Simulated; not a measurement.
# F12MgPtIn2, PBE: a self-consistent calculation at fixed positions

Program: an electronic-structure code (development build), plane waves with its own PAW datasets. The cell is a stack of two films. It was generated, and needn't be a real material.

## Input

Lengths are in Å, energies in eV and positions fractional. Keys for the starting density, mixing and convergence are left out.

```yaml
crystal:
  lattice:
    - [4.973269, 0.048953, -0.06297]
    - [-2.275043, 4.179315, 0.051615]
    - [-0.146136, 0.061242, 11.540507]
  atoms:
    - { symbol: F, position: [0.167371, 0.04151, 0.294554] }
    - { symbol: F, position: [0.277074, 0.535407, 0.177596] }
    - { symbol: F, position: [0.425322, 0.138832, 0.010845] }
    - { symbol: F, position: [0.704711, 0.447345, 0.214276] }
    - { symbol: F, position: [0.606587, 0.949856, 0.347514] }
    - { symbol: F, position: [0.834881, 0.996154, 0.12036] }
    - { symbol: Mg, position: [0.974936, 0.241861, 0.258842] }
    - { symbol: Pt, position: [0.611401, 0.579173, 0.075393] }
    - { symbol: F, position: [0.290441, 0.731402, 0.918785] }
    - { symbol: F, position: [0.708952, 0.357633, 0.916929] }
    - { symbol: F, position: [0.104461, 0.150363, 0.925559] }
    - { symbol: F, position: [0.787447, 0.092629, 0.648927] }
    - { symbol: F, position: [0.339911, 0.483083, 0.632187] }
    - { symbol: F, position: [0.916555, 0.62805, 0.658616] }
    - { symbol: In, position: [0.670219, 0.783185, 0.505885] }
    - { symbol: In, position: [0.99578, 0.389233, 0.781265] }
kpoints:
  mp_grid: { grid: [4, 4, 2], shift: [0.0, 0.0, 0.5] }
magnetization:
  spin_polarized: false
scf:
  occupations: { method: fermi_dirac }
  lower_state_search: "off"
hamiltonian:
  pseudopotentials: { kind: paw }
  xc: pbe
basis:
  ecutwfc: 420
```

## Result

- Free energy: -35332.5791 eV per cell, -2208.2862 eV per atom (its zero depends on the PAW datasets)
- Energy extrapolated to zero smearing: -35332.4253 eV per cell
- Valence electrons: 138
- k-points at the start of the run: 16
- Spin: not polarised

Electrons near each atom are the smooth valence density's integral over a sphere (radii in Å: F 0.96, Mg 1.40, Pt 1.40, In 1.40). The spheres may overlap, only waves up to 11 Å⁻¹ are summed, and the values aren't ionic charges.

| Atom | Electrons |
|---|---|
| F 1 | 6.75 |
| F 2 | 6.75 |
| F 3 | 6.61 |
| F 4 | 6.78 |
| F 5 | 6.68 |
| F 6 | 6.82 |
| Mg 7 | 10.96 |
| Pt 8 | 17.27 |
| F 9 | 6.59 |
| F 10 | 6.66 |
| F 11 | 6.61 |
| F 12 | 6.74 |
| F 13 | 6.66 |
| F 14 | 6.73 |
| In 15 | 11.25 |
| In 16 | 11.58 |

Long-wave Fourier components of the smooth valence density, as its integral over the cell times exp(-iG·r), in electrons:

| h k l | d, Å | Re | Im |
|---|---|---|---|
| 0 0 1 | 11.537 | 21.2 | -8.91 |
| 0 0 2 | 5.769 | -4.78 | -16.2 |
| 1 0 0 | 4.391 | 1.00 | 19.3 |
| 0 1 0 | 4.201 | -12.4 | -6.57 |
| 1 -1 0 | 4.165 | 11.1 | 20.8 |
| 1 0 -1 | 4.127 | -9.24 | -18.1 |
| 1 0 1 | 4.081 | -0.74 | 4.64 |
| 0 1 1 | 3.962 | -10.8 | -22.9 |
| 1 -1 -1 | 3.952 | 0.24 | 2.66 |
| 0 1 -1 | 3.934 | -11.8 | -1.47 |
| 1 -1 1 | 3.884 | 1.94 | -30.5 |
| 0 0 3 | 3.846 | 10.2 | 16.3 |
| 1 0 -2 | 3.523 | -43.7 | -1.49 |
| 1 0 2 | 3.465 | -14.5 | 11.5 |

This state isn't known to be the ground state.
